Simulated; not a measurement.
# Sb2Co2Cr2, a composed functional: a self-consistent calculation at fixed positions

Program: an electronic-structure code (development build), plane waves with its own PAW datasets. The cell is a known structure type with other elements put in, at an estimated volume. It was generated, and needn't be a real material.

## Input

Lengths are in Å, energies in eV and positions fractional. Keys for the starting density, mixing and convergence are left out.

```yaml
crystal:
  lattice:
    - [4.460295, 0.0, 0.0]
    - [-2.230148, 3.862734, 0.0]
    - [0.0, 0.0, 5.608069]
  atoms:
    - { symbol: Sb, position: [0.3333, 0.6667, 0.75] }
    - { symbol: Sb, position: [0.6666, 0.3333, 0.25] }
    - { symbol: Co, position: [0.3333, 0.6667, 0.25] }
    - { symbol: Co, position: [0.6666, 0.3333, 0.75] }
    - { symbol: Cr, position: [0.0, 0.0, 0.0] }
    - { symbol: Cr, position: [0.0, 0.0, 0.5] }
kpoints:
  mp_grid: { grid: [3, 3, 2], shift: [0, 0, 0] }
magnetization:
  spin_polarized: false
scf:
  occupations: { method: gaussian, width: 0.0724 }
hamiltonian:
  pseudopotentials: { kind: paw }
  xc: { preset: r2scan0, exx: 0.225 }
basis:
  ecutwfc: 500
```

## Result

The hybrid ran on the mesh above. Its free energy and density were then corrected to a 5×5×3 mesh, by adding the change that an r2SCAN run showed between the two meshes.

- Free energy: -30011.3030 eV per cell, -5001.8838 eV per atom (its zero depends on the PAW datasets)
- Valence electrons: 92
- k-points at the start of the run: 8
- Spin: not polarised

Electrons near each atom are the smooth valence density's integral over a sphere (radii in Å: Sb 1.40, Co 1.39, Cr 1.40). The spheres may overlap, only waves up to 11 Å⁻¹ are summed, and the values aren't ionic charges.

| Atom | Electrons |
|---|---|
| Sb 1 | 13.24 |
| Sb 2 | 13.24 |
| Co 3 | 16.82 |
| Co 4 | 16.82 |
| Cr 5 | 13.04 |
| Cr 6 | 13.04 |

Long-wave Fourier components of the smooth valence density, as its integral over the cell times exp(-iG·r), in electrons:

| h k l | d, Å | Re | Im |
|---|---|---|---|
| 0 1 0 | 3.863 | -3.22 | 0.00 |
| 1 -1 0 | 3.863 | -3.20 | -0.01 |
| 1 0 0 | 3.863 | -3.20 | -0.01 |
| 0 1 1 | 3.181 | 6.54 | 0.00 |
| 0 1 -1 | 3.181 | -6.54 | 0.00 |
| 1 -1 1 | 3.181 | 6.64 | 0.00 |
| 1 -1 -1 | 3.181 | -6.64 | 0.00 |
| 1 0 1 | 3.181 | -6.64 | 0.00 |
| 1 0 -1 | 3.181 | 6.64 | 0.00 |
| 0 0 2 | 2.804 | -23.5 | 0.00 |
| 0 1 2 | 2.269 | 32.2 | 0.00 |
| 0 1 -2 | 2.269 | 32.2 | 0.00 |
| 1 0 2 | 2.269 | 32.3 | 0.01 |
| 1 0 -2 | 2.269 | 32.3 | 0.01 |

This state isn't known to be the ground state.
